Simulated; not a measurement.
# Mo6Al6B6, PBE: a self-consistent calculation at fixed positions

Program: an electronic-structure code (development build), plane waves with its own PAW datasets. The cell is a slab in vacuum. It was generated, and needn't be a real material.

## Input

Lengths are in Å, energies in eV and positions fractional. Keys for the starting density, mixing and convergence are left out.

```yaml
crystal:
  lattice:
    - [3.07377, 0.0, 0.0]
    - [0.034704, 3.178581, 0.0]
    - [0.0, 0.0, 30.917054]
  atoms:
    - { symbol: Mo, position: [0.764162, 0.331143, 0.104548] }
    - { symbol: Mo, position: [0.709015, 0.680461, 0.326951] }
    - { symbol: Mo, position: [0.652825, 0.109093, 0.550421] }
    - { symbol: Mo, position: [0.240916, 0.347864, 0.027925] }
    - { symbol: Mo, position: [0.20907, 0.73859, 0.246199] }
    - { symbol: Mo, position: [0.174276, 0.183602, 0.47025] }
    - { symbol: Al, position: [0.753965, 0.319655, 0.198211] }
    - { symbol: Al, position: [0.756326, 0.669389, 0.421213] }
    - { symbol: Al, position: [0.659548, 0.149138, 0.646158] }
    - { symbol: Al, position: [0.190262, 0.808878, 0.149335] }
    - { symbol: Al, position: [0.228056, 0.178679, 0.375545] }
    - { symbol: Al, position: [0.183668, 0.625229, 0.59391] }
    - { symbol: B, position: [0.214353, 0.776483, 0.082034] }
    - { symbol: B, position: [0.153827, 0.230834, 0.30466] }
    - { symbol: B, position: [0.198777, 0.649556, 0.526083] }
    - { symbol: B, position: [0.742824, 0.890313, 0.040667] }
    - { symbol: B, position: [0.779298, 0.257069, 0.273968] }
    - { symbol: B, position: [0.690079, 0.637866, 0.4956] }
kpoints:
  mp_grid: { grid: [6, 6, 1], shift: [0.5, 0.0, 0.0] }
magnetization:
  spin_polarized: false
scf:
  occupations: { method: fermi_dirac }
  lower_state_search: "off"
hamiltonian:
  pseudopotentials: { kind: paw }
  xc: pbe
basis:
  ecutwfc: 420
```

## Result

- Free energy: -33898.1205 eV per cell, -1883.2289 eV per atom (its zero depends on the PAW datasets)
- Energy extrapolated to zero smearing: -33898.0162 eV per cell
- Valence electrons: 120
- k-points at the start of the run: 18
- Spin: not polarised

Electrons near each atom are the smooth valence density's integral over a sphere (radii in Å: Mo 1.40, Al 1.40, B 1.15). The spheres may overlap, only waves up to 11 Å⁻¹ are summed, and the values aren't ionic charges.

| Atom | Electrons |
|---|---|
| Mo 1 | 13.19 |
| Mo 2 | 13.21 |
| Mo 3 | 13.22 |
| Mo 4 | 12.99 |
| Mo 5 | 13.05 |
| Mo 6 | 13.11 |
| Al 7 | 2.64 |
| Al 8 | 2.65 |
| Al 9 | 1.94 |
| Al 10 | 2.82 |
| Al 11 | 2.66 |
| Al 12 | 2.73 |
| B 13 | 3.35 |
| B 14 | 3.60 |
| B 15 | 3.46 |
| B 16 | 3.13 |
| B 17 | 3.57 |
| B 18 | 3.38 |

Long-wave Fourier components of the smooth valence density, as the integral over the cell of the density times exp(-iG·r), in electrons:

| h k l | d, Å | Re | Im |
|---|---|---|---|
| 0 0 1 | 30.917 | -16.4 | -47.6 |
| 0 0 2 | 15.459 | 22.1 | -17.0 |
| 0 0 3 | 10.306 | -0.11 | -0.34 |
| 0 0 4 | 7.729 | 19.1 | -33.2 |
| 0 0 5 | 6.183 | -20.0 | -11.1 |
| 0 0 6 | 5.153 | -0.44 | -1.44 |
| 0 0 7 | 4.417 | -0.27 | -2.09 |
| 0 0 8 | 3.865 | 1.25 | 5.87 |
| 0 0 9 | 3.435 | 22.1 | -14.1 |
| 0 1 0 | 3.179 | -3.73 | -9.06 |
| 0 1 1 | 3.162 | -4.78 | 5.31 |
| 0 1 -1 | 3.162 | -19.1 | -10.3 |
| 0 1 2 | 3.113 | -6.93 | -24.1 |
| 0 1 -2 | 3.113 | 15.7 | -23.6 |

This state isn't known to be the ground state.
